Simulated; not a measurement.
# Al4Cd2S8, a composed functional: a self-consistent calculation at fixed positions

Program: an electronic-structure code (development build), plane waves with its own PAW datasets. The cell is a slab in vacuum. It was generated, and needn't be a real material.

## Input

Lengths are in Å, energies in eV and positions fractional. Keys for the starting density, mixing and convergence are left out.

```yaml
crystal:
  lattice:
    - [5.449925, 0.0, 0.0]
    - [-2.843709, -5.726889, 0.0]
    - [0.0, 0.0, 25.08670466]
  atoms:
    - { symbol: Al, position: [0.565896, 0.133806, 0.3483404] }
    - { symbol: Al, position: [0.808144, 0.539232, 0.53563958] }
    - { symbol: Cd, position: [0.169802, 0.311783, 0.45070219] }
    - { symbol: Cd, position: [0.426079, 0.746521, 0.63996945] }
    - { symbol: Al, position: [0.878521, 0.723781, 0.39777986] }
    - { symbol: Al, position: [0.122259, 0.131391, 0.58896715] }
    - { symbol: S, position: [0.598768, 0.78811, 0.33882489] }
    - { symbol: S, position: [0.841585, 0.202263, 0.52879289] }
    - { symbol: S, position: [0.950179, 0.407764, 0.37535993] }
    - { symbol: S, position: [0.191908, 0.800962, 0.55792036] }
    - { symbol: S, position: [0.30554, 0.998924, 0.42583651] }
    - { symbol: S, position: [0.522361, 0.408063, 0.61669243] }
    - { symbol: S, position: [0.58392, 0.635085, 0.47965323] }
    - { symbol: S, position: [0.878721, 0.080499, 0.66117511] }
kpoints:
  mp_grid: { grid: [4, 3, 1], shift: [0.5, 0.5, 0.0] }
magnetization:
  spin_polarized: false
scf:
  occupations: { method: cold, width: 0.0428 }
  lower_state_search: "off"
hamiltonian:
  pseudopotentials: { kind: paw }
  xc:
    exchange: { pbe: { weight: 1.0, kappa: 1.04, mu: 0.1802 } }
    correlation: { pbe: { weight: 1.0, beta: 0.0743 } }
efield:
  axis: 3
  dipole_correction: true
basis:
  ecutwfc: 420
```

## Result

- Free energy: -25737.1955 eV per cell, -1838.3711 eV per atom (its zero depends on the PAW datasets)
- Energy extrapolated to zero smearing: -25737.1955 eV per cell
- Valence electrons: 100
- k-points at the start of the run: 6
- Spin: not polarised

Electrons near each atom are the smooth valence density's integral over a sphere (radii in Å: Al 1.40, Cd 1.40, S 1.32). The spheres may overlap, only waves up to 11 Å⁻¹ are summed, and the values aren't ionic charges.

| Atom | Electrons |
|---|---|
| Al 1 | 2.20 |
| Al 2 | 2.74 |
| Cd 3 | 18.88 |
| Cd 4 | 18.67 |
| Al 5 | 2.22 |
| Al 6 | 2.44 |
| S 7 | 5.34 |
| S 8 | 5.43 |
| S 9 | 5.50 |
| S 10 | 5.47 |
| S 11 | 5.36 |
| S 12 | 5.39 |
| S 13 | 5.48 |
| S 14 | 5.31 |

Long-wave Fourier components of the smooth valence density, as its integral over the cell times exp(-iG·r), in electrons:

| h k l | d, Å | Re | Im |
|---|---|---|---|
| 0 0 1 | 25.087 | -78.4 | 6.90 |
| 0 0 2 | 12.543 | 29.9 | -6.09 |
| 0 0 3 | 8.362 | 11.3 | -4.24 |
| 0 0 4 | 6.272 | -22.8 | 18.3 |
| 0 1 0 | 5.727 | -4.75 | 1.57 |
| 0 1 1 | 5.583 | -6.17 | 6.65 |
| 0 1 -1 | 5.583 | 17.7 | 0.48 |
| 0 1 2 | 5.210 | 11.8 | -18.4 |
| 0 1 -2 | 5.210 | -26.1 | -10.1 |
| 0 0 5 | 5.017 | 9.08 | -26.7 |
| 1 -1 0 | 4.960 | 2.80 | 29.9 |
| 1 0 0 | 4.881 | -7.33 | -14.6 |
| 1 -1 1 | 4.866 | -11.3 | -25.1 |
| 1 -1 -1 | 4.866 | 2.74 | -17.1 |

This state isn't known to be the ground state.
